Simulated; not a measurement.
# BiLi, a composed functional: a self-consistent calculation at fixed positions

Program: an electronic-structure code (development build), plane waves with its own PAW datasets. The cell is a known structure type with other elements put in, at an estimated volume. It was generated, and needn't be a real material.

## Input

Lengths are in Å, energies in eV and positions fractional. Keys for the starting density, mixing and convergence are left out.

```yaml
crystal:
  lattice:
    - [0.0, 2.90051, 2.90051]
    - [2.90051, 0.0, 2.90051]
    - [2.90051, 2.90051, 0.0]
  atoms:
    - { symbol: Bi, position: [0.0, 0.0, 0.0] }
    - { symbol: Li, position: [0.5, 0.5, 0.5] }
kpoints:
  mp_grid: { grid: [3, 3, 3], shift: [0, 0, 0] }
magnetization:
  spin_polarized: false
scf:
  occupations: { method: fermi_dirac }
hamiltonian:
  pseudopotentials: { kind: paw }
  xc:
    exchange: hjs_pbesol
    correlation: pbesol
    exx: { coeff: 0.167, omega: 0.189 }
basis:
  ecutwfc: 420
```

## Result

The hybrid ran on the mesh above. Its free energy and density were then corrected to a 5×5×5 mesh, by adding the change that a PBEsol run showed between the two meshes.

- Free energy: -12474.4666 eV per cell, -6237.2333 eV per atom (its zero depends on the PAW datasets)
- Valence electrons: 18
- k-points at the start of the run: 4
- Spin: not polarised

Electrons near each atom are the smooth valence density's integral over a sphere (radii in Å: Bi 1.40, Li 1.40). The spheres may overlap, only waves up to 11 Å⁻¹ are summed, and the values aren't ionic charges.

| Atom | Electrons |
|---|---|
| Bi 1 | 12.77 |
| Li 2 | 2.71 |

Long-wave Fourier components of the smooth valence density, as its integral over the cell times exp(-iG·r), in electrons:

| h k l | d, Å | Re | Im |
|---|---|---|---|
| 0 0 1 | 3.349 | 6.84 | 0.00 |
| 0 1 0 | 3.349 | 6.84 | 0.00 |
| 1 0 0 | 3.349 | 6.84 | 0.00 |
| 1 1 1 | 3.349 | 6.84 | 0.00 |
| 0 1 1 | 2.901 | 9.30 | 0.00 |
| 1 0 1 | 2.901 | 9.30 | 0.00 |
| 1 1 0 | 2.901 | 9.30 | 0.00 |
| 0 1 -1 | 2.051 | 6.09 | 0.00 |
| 1 0 -1 | 2.051 | 6.09 | 0.00 |
| 1 1 2 | 2.051 | 6.09 | 0.00 |
| 1 2 1 | 2.051 | 6.09 | 0.00 |
| 1 -1 0 | 2.051 | 6.09 | 0.00 |
| 2 1 1 | 2.051 | 6.09 | 0.00 |
| 0 1 2 | 1.749 | 1.93 | 0.00 |

This state isn't known to be the ground state.
